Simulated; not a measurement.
# Fe2O6Sr2, r2SCAN +U: a self-consistent calculation at fixed positions

Program: an electronic-structure code (development build), plane waves with its own PAW datasets. The cell is a known structure type with other elements put in, at an estimated volume. It was generated, and needn't be a real material.

## Input

Lengths are in Å, energies in eV and positions fractional. Keys for the starting density, mixing and convergence are left out.

```yaml
crystal:
  lattice:
    - [0.0, 3.88067652, 3.88067652]
    - [3.88067652, 0.0, 3.88067652]
    - [3.88067652, 3.88067652, 0.0]
  atoms:
    - { symbol: Fe, position: [0.0, 0.0, 0.0], spin: 4.0 }
    - { symbol: Fe, position: [0.5, 0.5, 0.5], spin: -4.0 }
    - { symbol: O, position: [0.75, 0.25, 0.25] }
    - { symbol: O, position: [0.25, 0.75, 0.75] }
    - { symbol: O, position: [0.25, 0.75, 0.25] }
    - { symbol: O, position: [0.75, 0.25, 0.75] }
    - { symbol: O, position: [0.25, 0.25, 0.75] }
    - { symbol: O, position: [0.75, 0.75, 0.25] }
    - { symbol: Sr, position: [0.25, 0.25, 0.25] }
    - { symbol: Sr, position: [0.75, 0.75, 0.75] }
kpoints:
  mp_grid: { grid: [4, 4, 4], shift: [0.0, 0.0, 0.0] }
magnetization:
  spin_polarized: true
scf:
  occupations: { method: fermi_dirac }
hamiltonian:
  pseudopotentials: { kind: paw }
  xc: r2scan
  hubbard:
    projectors: all-electron-ortho-atomic
    sites: [{ species: Fe, l: d, u_eff: 4.0 }]
basis:
  ecutwfc: 500
```

## Result

- Free energy: -19496.3546 eV per cell, -1949.6355 eV per atom (its zero depends on the PAW datasets)
- Energy extrapolated to zero smearing: -19496.3140 eV per cell
- Valence electrons: 88
- k-points at the start of the run: 8
- Spin: collinear
- Total spin moment of the cell: about -8.2 μB

Electrons near each atom are the smooth valence density's integral over a sphere (radii in Å: Fe 1.40, O 0.95, Sr 1.40). The spheres may overlap, only waves up to 11 Å⁻¹ are summed, and the values aren't ionic charges. The spin moments are the program's own, from other spheres that don't overlap.

| Atom | Electrons | Spin moment, μB |
|---|---|---|
| Fe 1 | 16.31 | -3.68 |
| Fe 2 | 16.31 | -3.68 |
| O 3 | 5.71 | -0.02 |
| O 4 | 5.71 | -0.02 |
| O 5 | 5.71 | -0.02 |
| O 6 | 5.71 | -0.02 |
| O 7 | 5.71 | -0.02 |
| O 8 | 5.71 | -0.02 |
| Sr 9 | 8.05 | 0.00 |
| Sr 10 | 8.05 | 0.00 |

Long-wave Fourier components of the smooth valence density, as its integral over the cell times exp(-iG·r), in electrons:

| h k l | d, Å | Re | Im |
|---|---|---|---|
| 0 1 1 | 3.881 | 23.2 | 0.00 |
| 1 0 1 | 3.881 | 23.2 | 0.00 |
| 1 1 0 | 3.881 | 23.2 | 0.00 |
| 0 1 -1 | 2.744 | 20.7 | 0.00 |
| 1 0 -1 | 2.744 | 20.7 | 0.00 |
| 1 1 2 | 2.744 | 20.7 | 0.00 |
| 1 -1 0 | 2.744 | 20.7 | 0.00 |
| 1 2 1 | 2.744 | 20.7 | 0.00 |
| 2 1 1 | 2.744 | 20.7 | 0.00 |
| 0 0 2 | 2.240 | -8.70 | 0.00 |
| 0 2 0 | 2.240 | -8.70 | 0.00 |
| 2 0 0 | 2.240 | -8.70 | 0.00 |
| 2 2 2 | 2.240 | -8.70 | 0.00 |
| 0 2 2 | 1.940 | 37.7 | 0.00 |

This state isn't known to be the ground state.
